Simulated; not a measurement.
# Sn4Sr8, a composed functional: a self-consistent calculation at fixed positions

Program: an electronic-structure code (development build), plane waves with its own PAW datasets. The cell matches entry 1528200 of the Crystallography Open Database, at 1.027 times its volume per atom.

## Input

Lengths are in Å, energies in eV and positions fractional. Keys for the starting density, mixing and convergence are left out.

```yaml
crystal:
  lattice:
    - [8.47632866, 0.0, 0.0]
    - [0.0, 5.42557671, 0.0]
    - [0.0, 0.0, 10.16715547]
  atoms:
    - { symbol: Sn, position: [0.2512, 0.25, 0.1068] }
    - { symbol: Sn, position: [0.2488, 0.75, 0.6068] }
    - { symbol: Sn, position: [0.7512, 0.25, 0.3932] }
    - { symbol: Sn, position: [0.7488, 0.75, 0.8932] }
    - { symbol: Sr, position: [0.6561, 0.25, 0.0723] }
    - { symbol: Sr, position: [0.8439, 0.75, 0.5723] }
    - { symbol: Sr, position: [0.1561, 0.25, 0.4277] }
    - { symbol: Sr, position: [0.3439, 0.75, 0.9277] }
    - { symbol: Sr, position: [0.5213, 0.25, 0.6808] }
    - { symbol: Sr, position: [0.9787, 0.75, 0.1808] }
    - { symbol: Sr, position: [0.0213, 0.25, 0.8192] }
    - { symbol: Sr, position: [0.4787, 0.75, 0.3192] }
kpoints:
  mp_grid: { grid: [2, 4, 2], shift: [0.5, 0.5, 0.0] }
magnetization:
  spin_polarized: false
scf:
  occupations: { method: fermi_dirac, width: 0.012 }
  lower_state_search: "off"
hamiltonian:
  pseudopotentials: { kind: paw }
  xc:
    exchange: { pbe: { weight: 1.0, kappa: 0.846, mu: 0.2302 } }
    correlation: lda
basis:
  ecutwfc: 420
```

## Result

- Free energy: -53125.9527 eV per cell, -4427.1627 eV per atom (its zero depends on the PAW datasets)
- Energy extrapolated to zero smearing: -53125.9527 eV per cell
- Valence electrons: 136
- k-points at the start of the run: 4
- Spin: not polarised

Electrons near each atom are the smooth valence density's integral over a sphere (radii in Å: Sn 1.40, Sr 1.40). The spheres may overlap, only waves up to 11 Å⁻¹ are summed, and the values aren't ionic charges.

| Atom | Electrons |
|---|---|
| Sn 1 | 12.35 |
| Sn 2 | 12.35 |
| Sn 3 | 12.35 |
| Sn 4 | 12.35 |
| Sr 5 | 8.05 |
| Sr 6 | 8.05 |
| Sr 7 | 8.05 |
| Sr 8 | 8.05 |
| Sr 9 | 7.99 |
| Sr 10 | 7.99 |
| Sr 11 | 7.99 |
| Sr 12 | 7.99 |

Long-wave Fourier components of the smooth valence density, as its integral over the cell times exp(-iG·r), in electrons:

| h k l | d, Å | Re | Im |
|---|---|---|---|
| 1 0 1 | 6.511 | -3.01 | 0.00 |
| 1 0 -1 | 6.511 | -3.01 | 0.00 |
| 0 0 2 | 5.084 | 9.73 | 0.00 |
| 0 1 1 | 4.787 | -15.1 | 0.00 |
| 0 1 -1 | 4.787 | 15.1 | 0.00 |
| 1 0 2 | 4.360 | -22.3 | 0.00 |
| 1 0 -2 | 4.360 | 22.3 | 0.00 |
| 2 0 0 | 4.238 | -27.6 | 0.00 |
| 1 1 1 | 4.168 | -15.5 | 0.00 |
| 1 1 -1 | 4.168 | -15.5 | 0.00 |
| 1 -1 1 | 4.168 | 15.5 | 0.00 |
| 1 -1 -1 | 4.168 | 15.5 | 0.00 |
| 2 0 1 | 3.912 | -3.62 | 0.00 |
| 2 0 -1 | 3.912 | 3.62 | 0.00 |

This state isn't known to be the ground state.
